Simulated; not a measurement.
# KFe2Se2, a composed functional: a self-consistent calculation at fixed positions

Program: an electronic-structure code (development build), plane waves with its own PAW datasets. The cell is a known structure type with other elements put in, at an estimated volume. It was generated, and needn't be a real material.

## Input

Lengths are in Å, energies in eV and positions fractional. Keys for the starting density, mixing and convergence are left out.

```yaml
crystal:
  lattice:
    - [0.0, 3.944516, 0.0]
    - [3.944516, 0.0, 0.0]
    - [1.972258, 1.972258, -6.767243]
  atoms:
    - { symbol: K, position: [0.0, 0.0, 0.0], spin: 0.0 }
    - { symbol: Fe, position: [0.75, 0.25, 0.5], spin: 4.0 }
    - { symbol: Fe, position: [0.25, 0.75, 0.5], spin: 4.0 }
    - { symbol: Se, position: [0.35429, 0.35429, 0.29142], spin: 0.0 }
    - { symbol: Se, position: [0.64571, 0.64571, 0.70858], spin: 0.0 }
kpoints:
  mp_grid: { grid: [3, 3, 2], shift: [0, 0, 0] }
magnetization:
  spin_polarized: true
scf:
  occupations: { method: cold, width: 0.0144 }
hamiltonian:
  pseudopotentials: { kind: paw }
  xc:
    exchange: hjs_pbesol
    correlation: pbesol
    exx: { coeff: 0.191, omega: 0.257 }
basis:
  ecutwfc: 420
```

## Result

The hybrid ran on the mesh above. Its free energy and density were then corrected to a 5×5×3 mesh, by adding the change that a PBEsol run showed between the two meshes.

- Free energy: -21303.6900 eV per cell, -4260.7380 eV per atom (its zero depends on the PAW datasets)
- Valence electrons: 73
- Spin: collinear
- Total spin moment of the cell: about 7.2 μB

Electrons near each atom are the smooth valence density's integral over a sphere (radii in Å: K 1.40, Fe 1.40, Se 1.40). The spheres may overlap, only waves up to 11 Å⁻¹ are summed, and the values aren't ionic charges. The spin moments are the program's own, from other spheres that don't overlap.

| Atom | Electrons | Spin moment, μB |
|---|---|---|
| K 1 | 7.82 | 0.02 |
| Fe 2 | 15.62 | 3.13 |
| Fe 3 | 15.62 | 3.13 |
| Se 4 | 15.31 | 0.13 |
| Se 5 | 15.31 | 0.13 |

Long-wave Fourier components of the smooth valence density, as its integral over the cell times exp(-iG·r), in electrons:

| h k l | d, Å | Re | Im |
|---|---|---|---|
| 0 0 1 | 6.767 | -29.4 | 0.00 |
| 0 1 0 | 3.787 | -9.18 | 0.00 |
| 0 1 1 | 3.787 | -9.19 | 0.00 |
| 1 0 0 | 3.787 | -9.19 | 0.00 |
| 1 0 1 | 3.787 | -9.18 | 0.00 |
| 0 0 2 | 3.384 | 9.33 | 0.00 |
| 0 1 2 | 2.970 | 25.0 | 0.00 |
| 0 1 -1 | 2.970 | 25.0 | 0.00 |
| 1 0 2 | 2.970 | 25.0 | 0.00 |
| 1 0 -1 | 2.970 | 25.0 | 0.00 |
| 1 1 1 | 2.789 | 3.60 | 0.00 |
| 1 -1 0 | 2.789 | 3.61 | 0.00 |
| 1 1 0 | 2.579 | 20.1 | 0.00 |
| 1 1 2 | 2.579 | 20.1 | 0.00 |

This state isn't known to be the ground state.
